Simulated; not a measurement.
# BeCo2Si2, a composed functional: a self-consistent calculation at fixed positions

Program: an electronic-structure code (development build), plane waves with its own PAW datasets. The cell is a known structure type with other elements put in, at an estimated volume. It was generated, and needn't be a real material.

## Input

Lengths are in Å, energies in eV and positions fractional. Keys for the starting density, mixing and convergence are left out.

```yaml
crystal:
  lattice:
    - [0.0, 3.635904, 0.0]
    - [3.635904, 0.0, 0.0]
    - [1.817952, 1.817952, -4.488492]
  atoms:
    - { symbol: Be, position: [0.0, 0.0, 0.0] }
    - { symbol: Co, position: [0.75, 0.25, 0.5], spin: 3.0 }
    - { symbol: Co, position: [0.25, 0.75, 0.5], spin: 3.0 }
    - { symbol: Si, position: [0.38, 0.38, 0.24] }
    - { symbol: Si, position: [0.62, 0.62, 0.76] }
kpoints:
  mp_grid: { grid: [3, 3, 2], shift: [0, 0, 0] }
magnetization:
  spin_polarized: true
scf:
  occupations: { method: fermi_dirac }
hamiltonian:
  pseudopotentials: { kind: paw }
  xc: { exchange: pbesol, correlation: pbesol, exx: { coeff: 0.188 } }
basis:
  ecutwfc: 420
```

## Result

The hybrid ran on the mesh above. Its free energy and density were then corrected to a 5×5×4 mesh, by adding the change that a PBEsol run showed between the two meshes.

- Free energy: -11537.7534 eV per cell, -2307.5507 eV per atom (its zero depends on the PAW datasets)
- Valence electrons: 44
- k-points at the start of the run: 8
- Spin: collinear
- Total spin moment of the cell: about -0.3 μB

Electrons near each atom are the smooth valence density's integral over a sphere (radii in Å: Be 1.31, Co 1.39, Si 1.40). The spheres may overlap, only waves up to 11 Å⁻¹ are summed, and the values aren't ionic charges. The spin moments are the program's own, from other spheres that don't overlap.

| Atom | Electrons | Spin moment, μB |
|---|---|---|
| Be 1 | 1.34 | -0.01 |
| Co 2 | 17.59 | -0.12 |
| Co 3 | 17.59 | -0.12 |
| Si 4 | 4.42 | -0.01 |
| Si 5 | 4.42 | -0.01 |

Long-wave Fourier components of the smooth valence density, as its integral over the cell times exp(-iG·r), in electrons:

| h k l | d, Å | Re | Im |
|---|---|---|---|
| 0 0 1 | 4.489 | -28.2 | 0.00 |
| 0 1 0 | 3.370 | -1.54 | 0.00 |
| 0 1 1 | 3.370 | -1.54 | 0.00 |
| 1 0 0 | 3.370 | -1.54 | 0.00 |
| 1 0 1 | 3.370 | -1.54 | 0.00 |
| 1 1 1 | 2.571 | -21.7 | 0.00 |
| 1 -1 0 | 2.571 | -21.7 | 0.00 |
| 0 1 2 | 2.311 | 0.49 | 0.00 |
| 0 1 -1 | 2.311 | 0.49 | 0.00 |
| 1 0 2 | 2.311 | 0.49 | 0.00 |
| 1 0 -1 | 2.311 | 0.49 | 0.00 |
| 0 0 2 | 2.244 | 20.5 | 0.00 |
| 1 1 0 | 2.231 | 21.0 | 0.00 |
| 1 1 2 | 2.231 | 21.0 | 0.00 |

This state isn't known to be the ground state.
